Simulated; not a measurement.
# H2BaGa2C, r2SCAN with spin-orbit coupling: a self-consistent calculation at fixed positions

Program: an electronic-structure code (development build), plane waves with its own PAW datasets. The cell is a crystal's, with a point defect. It was generated, and needn't be a real material.

## Input

Lengths are in Å, energies in eV and positions fractional. Keys for the starting density, mixing and convergence are left out.

```yaml
crystal:
  lattice:
    - [2.342075, 4.060115, 0.0103]
    - [-2.352233, 4.065979, 0.009752]
    - [0.000593, 0.012524, 5.079538]
  atoms:
    - { symbol: H, position: [0.328668, 0.332231, 0.123756] }
    - { symbol: H, position: [0.662083, 0.674842, 0.871166] }
    - { symbol: Ba, position: [0.001415, 0.00064, 0.99801] }
    - { symbol: Ga, position: [0.33643, 0.33207, 0.471971] }
    - { symbol: Ga, position: [0.66787, 0.665238, 0.533208] }
    - { symbol: C, position: [0.257989, 0.803805, 0.521072] }
kpoints:
  mp_grid: { grid: [5, 5, 4], shift: [0.0, 0.0, 0.0] }
magnetization:
  noncollinear: true
  spin_orbit: true
scf:
  occupations: { method: fermi_dirac }
hamiltonian:
  pseudopotentials: { kind: paw_fr }
  xc: r2scan
basis:
  ecutwfc: 500
```

## Result

- Free energy: -13807.8200 eV per cell, -2301.3033 eV per atom (its zero depends on the PAW datasets)
- Energy extrapolated to zero smearing: -13807.7817 eV per cell
- Valence electrons: 42
- k-points at the start of the run: 51
- Spin: spinor wavefunctions, with every site's spin moment under 0.01 μB

Electrons near each atom are the smooth valence density's integral over a sphere (radii in Å: H 0.66, Ba 1.40, Ga 1.40, C 1.06). The spheres may overlap, only waves up to 11 Å⁻¹ are summed, and the values aren't ionic charges.

| Atom | Electrons |
|---|---|
| H 1 | 0.67 |
| H 2 | 0.67 |
| Ba 3 | 7.45 |
| Ga 4 | 12.13 |
| Ga 5 | 12.72 |
| C 6 | 3.83 |

Long-wave Fourier components of the smooth valence density, as its integral over the cell times exp(-iG·r), in electrons:

| h k l | d, Å | Re | Im |
|---|---|---|---|
| 0 0 1 | 5.080 | -17.6 | 0.92 |
| 0 1 0 | 4.069 | -4.86 | 2.89 |
| 1 1 0 | 4.063 | -3.00 | -1.22 |
| 1 0 0 | 4.060 | -6.15 | -3.07 |
| 1 1 1 | 3.180 | 14.1 | 1.01 |
| 0 1 1 | 3.179 | 7.21 | -2.29 |
| 1 0 1 | 3.176 | 8.89 | 2.29 |
| 0 1 -1 | 3.172 | 15.9 | -2.29 |
| 1 0 -1 | 3.167 | 16.2 | 2.54 |
| 1 1 -1 | 3.165 | 5.71 | 0.64 |
| 0 0 2 | 2.540 | 19.4 | -0.96 |
| 1 2 0 | 2.349 | 20.0 | 1.35 |
| 1 -1 0 | 2.347 | 17.0 | -0.76 |
| 2 1 0 | 2.344 | 17.9 | -1.84 |

This state isn't known to be the ground state.
